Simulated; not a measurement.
# Zn5Er, revPBE: a self-consistent calculation at fixed positions

Program: an electronic-structure code (development build), plane waves with its own PAW datasets. The cell is a known structure type with other elements put in, at an estimated volume. It was generated, and needn't be a real material.

## Input

Lengths are in Å, energies in eV and positions fractional. Keys for the starting density, mixing and convergence are left out.

```yaml
crystal:
  lattice:
    - [2.65535, 4.599197, 0.0]
    - [-2.65535, 4.599197, 0.0]
    - [0.0, 0.0, 4.135011]
  atoms:
    - { symbol: Zn, position: [0.3333, 0.3334, 0.0] }
    - { symbol: Zn, position: [0.6666, 0.6667, 0.0] }
    - { symbol: Er, position: [0.0, 0.0, 0.0] }
    - { symbol: Zn, position: [0.5, 0.5, 0.5] }
    - { symbol: Zn, position: [0.5, 0.0, 0.5] }
    - { symbol: Zn, position: [0.0, 0.5, 0.5] }
kpoints:
  mp_grid: { grid: [4, 4, 4], shift: [0.0, 0.0, 0.0] }
magnetization:
  spin_polarized: false
scf:
  occupations: { method: fermi_dirac }
  lower_state_search: "off"
hamiltonian:
  pseudopotentials: { kind: paw }
  xc: revpbe
basis:
  ecutwfc: 420
```

## Result

- Free energy: -28710.2719 eV per cell, -4785.0453 eV per atom (its zero depends on the PAW datasets)
- Energy extrapolated to zero smearing: -28709.9732 eV per cell
- Valence electrons: 82
- k-points at the start of the run: 21
- Spin: not polarised

Electrons near each atom are the smooth valence density's integral over a sphere (radii in Å: Zn 1.40, Er 1.40). The spheres may overlap, only waves up to 11 Å⁻¹ are summed, and the values aren't ionic charges.

| Atom | Electrons |
|---|---|
| Zn 1 | 11.50 |
| Zn 2 | 11.50 |
| Er 3 | 19.95 |
| Zn 4 | 11.50 |
| Zn 5 | 11.50 |
| Zn 6 | 11.50 |

Long-wave Fourier components of the smooth valence density, as its integral over the cell times exp(-iG·r), in electrons:

| h k l | d, Å | Re | Im |
|---|---|---|---|
| 0 1 0 | 4.599 | -2.31 | 0.00 |
| 1 0 0 | 4.599 | -2.31 | 0.00 |
| 1 1 0 | 4.599 | -2.30 | 0.00 |
| 0 0 1 | 4.135 | 7.41 | 0.00 |
| 0 1 1 | 3.075 | 14.8 | 0.00 |
| 0 1 -1 | 3.075 | 14.8 | 0.00 |
| 1 0 1 | 3.075 | 14.8 | 0.00 |
| 1 0 -1 | 3.075 | 14.8 | 0.00 |
| 1 1 1 | 3.075 | 14.8 | 0.00 |
| 1 1 -1 | 3.075 | 14.8 | 0.00 |
| 1 -1 0 | 2.655 | 21.2 | 0.01 |
| 1 2 0 | 2.655 | 21.2 | 0.00 |
| 2 1 0 | 2.655 | 21.2 | 0.00 |
| 0 2 0 | 2.300 | 26.0 | 0.00 |

This state isn't known to be the ground state.
